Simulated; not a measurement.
# Rb3Cl6Sc, a composed functional: a self-consistent calculation at fixed positions

Program: an electronic-structure code (development build), plane waves with its own PAW datasets. The cell matches entry 7700433 of the Crystallography Open Database, at 1.039 times its volume per atom.

## Input

Lengths are in Å, energies in eV and positions fractional. Keys for the starting density, mixing and convergence are left out.

```yaml
crystal:
  lattice:
    - [0.0, 5.412405, 5.412405]
    - [5.412405, 0.0, 5.412405]
    - [5.412405, 5.412405, 0.0]
  atoms:
    - { symbol: Rb, position: [0.25, 0.25, 0.25] }
    - { symbol: Rb, position: [0.75, 0.75, 0.75] }
    - { symbol: Rb, position: [0.5, 0.5, 0.5] }
    - { symbol: Cl, position: [0.2299, 0.7701, 0.7701] }
    - { symbol: Cl, position: [0.7701, 0.2299, 0.7701] }
    - { symbol: Cl, position: [0.7701, 0.2299, 0.2299] }
    - { symbol: Cl, position: [0.2299, 0.7701, 0.2299] }
    - { symbol: Cl, position: [0.7701, 0.7701, 0.2299] }
    - { symbol: Cl, position: [0.2299, 0.2299, 0.7701] }
    - { symbol: Sc, position: [0.0, 0.0, 0.0] }
kpoints:
  mp_grid: { grid: [3, 3, 3], shift: [0.0, 0.0, 0.0] }
magnetization:
  spin_polarized: false
scf:
  occupations: { method: fermi_dirac }
  lower_state_search: "off"
hamiltonian:
  pseudopotentials: { kind: paw }
  xc: { exchange: { pbe: 0.42, rpw86: 0.58 }, correlation: lyp }
basis:
  ecutwfc: 420
```

## Result

- Free energy: -18572.5221 eV per cell, -1857.2522 eV per atom (its zero depends on the PAW datasets)
- Energy extrapolated to zero smearing: -18572.5221 eV per cell
- Valence electrons: 80
- k-points at the start of the run: 4
- Spin: not polarised

Electrons near each atom are the smooth valence density's integral over a sphere (radii in Å: Rb 1.40, Cl 1.28, Sc 1.40). The spheres may overlap, only waves up to 11 Å⁻¹ are summed, and the values aren't ionic charges.

| Atom | Electrons |
|---|---|
| Rb 1 | 7.39 |
| Rb 2 | 7.39 |
| Rb 3 | 7.55 |
| Cl 4 | 6.25 |
| Cl 5 | 6.25 |
| Cl 6 | 6.25 |
| Cl 7 | 6.25 |
| Cl 8 | 6.25 |
| Cl 9 | 6.25 |
| Sc 10 | 9.57 |

Long-wave Fourier components of the smooth valence density, as its integral over the cell times exp(-iG·r), in electrons:

| h k l | d, Å | Re | Im |
|---|---|---|---|
| 0 0 1 | 6.250 | 6.56 | 0.00 |
| 0 1 0 | 6.250 | 6.56 | 0.00 |
| 1 0 0 | 6.250 | 6.56 | 0.00 |
| 1 1 1 | 6.250 | 6.56 | 0.00 |
| 0 1 1 | 5.412 | 14.1 | 0.00 |
| 1 0 1 | 5.412 | 14.1 | 0.00 |
| 1 1 0 | 5.412 | 14.1 | 0.00 |
| 1 2 1 | 3.827 | 14.7 | 0.00 |
| 2 1 1 | 3.827 | 14.7 | 0.00 |
| 0 1 -1 | 3.827 | 14.7 | 0.00 |
| 1 0 -1 | 3.827 | 14.7 | 0.00 |
| 1 1 2 | 3.827 | 14.7 | 0.00 |
| 1 -1 0 | 3.827 | 14.7 | 0.00 |
| 0 1 2 | 3.264 | 1.05 | 0.00 |

This state isn't known to be the ground state.
